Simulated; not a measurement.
# BAs, a composed functional: a self-consistent calculation at fixed positions

Program: an electronic-structure code (development build), plane waves with its own PAW datasets. The cell is a known structure type with other elements put in, then strained and with its atoms displaced. It was generated, and needn't be a real material.

## Input

Lengths are in Å, energies in eV and positions fractional. Keys for the starting density, mixing and convergence are left out.

```yaml
crystal:
  lattice:
    - [0.049137, 2.376084, 2.373273]
    - [2.394558, 0.032346, 2.390063]
    - [2.485984, 2.484301, -0.05908]
  atoms:
    - { symbol: B, position: [0.028386, 0.897978, 0.022581] }
    - { symbol: As, position: [0.233408, 0.267259, 0.273965] }
kpoints:
  mp_grid: { grid: [7, 7, 6], shift: [0.0, 0.5, 0.5] }
magnetization:
  spin_polarized: false
scf:
  occupations: { method: fermi_dirac }
  lower_state_search: "off"
hamiltonian:
  pseudopotentials: { kind: paw }
  xc: { exchange: r2scan, correlation: pbe }
basis:
  ecutwfc: 500
```

## Result

- Free energy: -5019.6106 eV per cell, -2509.8053 eV per atom (its zero depends on the PAW datasets)
- Energy extrapolated to zero smearing: -5019.6082 eV per cell
- Valence electrons: 18
- k-points at the start of the run: 147
- Spin: not polarised

Electrons near each atom are the smooth valence density's integral over a sphere (radii in Å: B 1.15, As 1.40). The spheres may overlap, only waves up to 11 Å⁻¹ are summed, and the values aren't ionic charges.

| Atom | Electrons |
|---|---|
| B 1 | 3.16 |
| As 2 | 14.65 |

Long-wave Fourier components of the smooth valence density, as its integral over the cell times exp(-iG·r), in electrons:

| h k l | d, Å | Re | Im |
|---|---|---|---|
| 0 0 1 | 2.886 | -0.12 | -9.91 |
| 1 1 1 | 2.794 | 2.66 | 9.85 |
| 0 1 0 | 2.745 | 0.01 | -8.68 |
| 1 0 0 | 2.719 | 2.16 | -9.55 |
| 0 1 1 | 2.412 | -7.49 | 2.60 |
| 1 0 1 | 2.410 | -7.69 | 0.10 |
| 1 1 0 | 2.410 | -7.76 | 0.46 |
| 1 1 2 | 1.756 | 6.20 | -1.83 |
| 0 1 -1 | 1.731 | 6.09 | 0.40 |
| 1 0 -1 | 1.719 | 6.07 | 1.54 |
| 1 2 1 | 1.691 | 5.73 | -1.39 |
| 2 1 1 | 1.679 | 6.09 | -0.26 |
| 1 -1 0 | 1.658 | 5.63 | 1.14 |
| 1 0 2 | 1.492 | 0.90 | 4.87 |

This state isn't known to be the ground state.
